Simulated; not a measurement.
# Cu4Cl4O2, PBE +U: a self-consistent calculation at fixed positions

Program: an electronic-structure code (development build), plane waves with its own PAW datasets. The cell matches entry 9004694 of the Crystallography Open Database, at 1.013 times its volume per atom.

## Input

Lengths are in Å, energies in eV and positions fractional. Keys for the starting density, mixing and convergence are left out.

```yaml
crystal:
  lattice:
    - [0.0, 4.81890847, 4.87067826]
    - [3.75047247, 0.0, 4.87067826]
    - [3.75047247, 4.81890847, 0.0]
  atoms:
    - { symbol: Cu, position: [0.5, 0.5, 0.5] }
    - { symbol: Cu, position: [0.5, 0.5, 0.0] }
    - { symbol: Cu, position: [0.0, 0.5, 0.5] }
    - { symbol: Cu, position: [0.5, 0.0, 0.5] }
    - { symbol: Cl, position: [0.32431, 0.32431, 0.92569] }
    - { symbol: Cl, position: [0.92569, 0.92569, 0.32431] }
    - { symbol: Cl, position: [0.67569, 0.67569, 0.07431] }
    - { symbol: Cl, position: [0.07431, 0.07431, 0.67569] }
    - { symbol: O, position: [0.625, 0.625, 0.625] }
    - { symbol: O, position: [0.375, 0.375, 0.375] }
kpoints:
  mp_grid: { grid: [4, 4, 4], shift: [0.0, 0.5, 0.5] }
magnetization:
  spin_polarized: true
scf:
  occupations: { method: fermi_dirac, width: 0.0228 }
hamiltonian:
  pseudopotentials: { kind: paw }
  xc: pbe
  hubbard:
    projectors: all-electron-ortho-atomic
    sites: [{ species: Cu, l: d, u_eff: 4.29 }]
basis:
  ecutwfc: 420
```

## Result

- Free energy: -31950.9824 eV per cell, -3195.0982 eV per atom (its zero depends on the PAW datasets)
- Energy extrapolated to zero smearing: -31950.9824 eV per cell
- Valence electrons: 116
- k-points at the start of the run: 32 (the crystal's symmetry wasn't imposed)
- Spin: collinear
- Total spin moment of the cell: about 0.0 μB

Electrons near each atom are the smooth valence density's integral over a sphere (radii in Å: Cu 1.40, Cl 1.28, O 0.95). The spheres may overlap, only waves up to 11 Å⁻¹ are summed, and the values aren't ionic charges. The spin moments are the program's own, from other spheres that don't overlap.

| Atom | Electrons | Spin moment, μB |
|---|---|---|
| Cu 1 | 18.73 | 0.53 |
| Cu 2 | 18.73 | 0.53 |
| Cu 3 | 18.73 | -0.53 |
| Cu 4 | 18.73 | -0.53 |
| Cl 5 | 6.23 | 0.15 |
| Cl 6 | 6.23 | -0.15 |
| Cl 7 | 6.23 | 0.15 |
| Cl 8 | 6.23 | -0.15 |
| O 9 | 5.66 | 0.00 |
| O 10 | 5.66 | 0.00 |

Long-wave Fourier components of the smooth valence density, as the integral over the cell of the density times exp(-iG·r), in electrons:

| h k l | d, Å | Re | Im |
|---|---|---|---|
| 0 0 1 | 5.059 | -36.7 | 0.00 |
| 0 1 0 | 5.059 | -36.7 | 0.00 |
| 1 0 0 | 5.059 | -36.7 | 0.00 |
| 1 1 1 | 5.059 | 36.7 | 0.00 |
| 0 1 -1 | 3.426 | -3.75 | 0.00 |
| 2 1 1 | 3.426 | 3.75 | 0.00 |
| 1 0 -1 | 2.972 | -2.29 | 0.00 |
| 1 2 1 | 2.972 | 2.29 | 0.00 |
| 1 1 2 | 2.960 | -22.5 | 0.00 |
| 1 -1 0 | 2.960 | 22.5 | 0.00 |
| 1 1 -1 | 2.847 | 14.8 | 0.00 |
| 1 2 0 | 2.847 | -14.8 | 0.00 |
| 2 1 0 | 2.847 | -14.8 | 0.00 |
| 2 2 1 | 2.847 | -14.8 | 0.00 |

This state isn't known to be the ground state.
